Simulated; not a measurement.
# Fe2AgAu, PBE: a self-consistent calculation at fixed positions

Program: an electronic-structure code (development build), plane waves with its own PAW datasets. The cell is a known structure type with other elements put in, then strained and with its atoms displaced. It was generated, and needn't be a real material.

## Input

Lengths are in Å, energies in eV and positions fractional. Keys for the starting density, mixing and convergence are left out.

```yaml
crystal:
  lattice:
    - [-0.043406, 3.032843, 3.078953]
    - [3.06461, -0.05404, 3.089587]
    - [3.032199, 3.011066, -0.021629]
  atoms:
    - { symbol: Fe, position: [0.252725, 0.254586, 0.259186] }
    - { symbol: Fe, position: [0.678791, 0.726483, 0.810454] }
    - { symbol: Ag, position: [0.967242, 0.029113, 0.012536] }
    - { symbol: Au, position: [0.500055, 0.564697, 0.487433] }
kpoints:
  mp_grid: { grid: [5, 5, 5], shift: [0.0, 0.5, 0.5] }
magnetization:
  spin_polarized: false
scf:
  occupations: { method: cold, width: 0.0183 }
  lower_state_search: "off"
hamiltonian:
  pseudopotentials: { kind: paw }
  xc: pbe
basis:
  ecutwfc: 420
```

## Result

- Free energy: -29697.0090 eV per cell, -7424.2522 eV per atom (its zero depends on the PAW datasets)
- Energy extrapolated to zero smearing: -29697.0088 eV per cell
- Valence electrons: 70
- k-points at the start of the run: 63
- Spin: not polarised

Electrons near each atom are the smooth valence density's integral over a sphere (radii in Å: Fe 1.40, Ag 1.40, Au 1.40). The spheres may overlap, only waves up to 11 Å⁻¹ are summed, and the values aren't ionic charges.

| Atom | Electrons |
|---|---|
| Fe 1 | 15.64 |
| Fe 2 | 15.81 |
| Ag 3 | 18.33 |
| Au 4 | 18.11 |

Long-wave Fourier components of the smooth valence density, as its integral over the cell times exp(-iG·r), in electrons:

| h k l | d, Å | Re | Im |
|---|---|---|---|
| 0 1 0 | 3.584 | -0.62 | 2.59 |
| 1 0 0 | 3.567 | -5.20 | 1.64 |
| 0 0 1 | 3.533 | 4.66 | -3.01 |
| 1 1 1 | 3.500 | 5.39 | 3.68 |
| 1 1 0 | 3.095 | 2.66 | -10.5 |
| 0 1 1 | 3.069 | 0.84 | -3.50 |
| 1 0 1 | 3.048 | 1.45 | 2.64 |
| 1 -1 0 | 2.190 | 33.9 | 9.52 |
| 1 0 -1 | 2.183 | 32.2 | 9.03 |
| 0 1 -1 | 2.183 | 33.3 | 0.12 |
| 1 2 1 | 2.175 | 32.4 | -5.53 |
| 2 1 1 | 2.160 | 32.6 | 3.28 |
| 1 1 2 | 2.136 | 34.1 | -6.03 |
| 1 2 0 | 1.870 | 9.14 | 5.40 |

This state isn't known to be the ground state.
